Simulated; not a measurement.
# Ca2IP, Hartree-Fock: a self-consistent calculation at fixed positions

Program: an electronic-structure code (development build), plane waves with its own PAW datasets. The cell matches entry 1538036 of the Crystallography Open Database, at 1.020 times its volume per atom.

## Input

Lengths are in Å, energies in eV and positions fractional. Keys for the starting density, mixing and convergence are left out.

```yaml
crystal:
  lattice:
    - [4.338316, 0.0, 0.0]
    - [-2.169158, 3.757092, 0.0]
    - [-2.169158, 1.252364, 7.445264]
  atoms:
    - { symbol: Ca, position: [0.2297, 0.7703, 0.6891] }
    - { symbol: Ca, position: [0.7703, 0.2297, 0.3109] }
    - { symbol: I, position: [0.0, 0.0, 0.0] }
    - { symbol: P, position: [0.5, 0.5, 0.5] }
kpoints:
  mp_grid: { grid: [3, 3, 2], shift: [0, 0, 0] }
magnetization:
  spin_polarized: false
scf:
  occupations: { method: fermi_dirac }
hamiltonian:
  pseudopotentials: { kind: paw }
  xc: hf
basis:
  ecutwfc: 420
```

## Result

The hybrid ran on the mesh above. Its free energy and density were then corrected to a 5×5×3 mesh, by adding the change that a PBE run showed between the two meshes.

- Free energy: -11798.0609 eV per cell, -2949.5152 eV per atom (its zero depends on the PAW datasets)
- Valence electrons: 42
- k-points at the start of the run: 8
- Spin: not polarised

Electrons near each atom are the smooth valence density's integral over a sphere (radii in Å: Ca 1.40, I 1.40, P 1.39). The spheres may overlap, only waves up to 11 Å⁻¹ are summed, and the values aren't ionic charges.

| Atom | Electrons |
|---|---|
| Ca 1 | 8.31 |
| Ca 2 | 8.31 |
| I 3 | 15.18 |
| P 4 | 4.67 |

Long-wave Fourier components of the smooth valence density, as its integral over the cell times exp(-iG·r), in electrons:

| h k l | d, Å | Re | Im |
|---|---|---|---|
| 0 0 1 | 7.445 | 4.32 | 0.00 |
| 0 0 2 | 3.723 | 5.51 | 0.00 |
| 1 0 0 | 3.705 | 10.7 | 0.00 |
| 1 -1 -1 | 3.705 | 10.7 | 0.00 |
| 0 1 0 | 3.705 | 10.7 | 0.00 |
| 1 0 -1 | 3.561 | 2.11 | 0.00 |
| 0 1 1 | 3.561 | 2.11 | 0.00 |
| 1 -1 0 | 3.561 | 2.11 | 0.00 |
| 0 1 -1 | 3.117 | 22.5 | 0.00 |
| 1 0 1 | 3.117 | 22.5 | 0.00 |
| 1 -1 -2 | 3.117 | 22.5 | 0.00 |
| 0 1 2 | 2.875 | 14.5 | 0.00 |
| 1 0 -2 | 2.875 | 14.5 | 0.00 |
| 1 -1 1 | 2.875 | 14.5 | 0.00 |

This state isn't known to be the ground state.
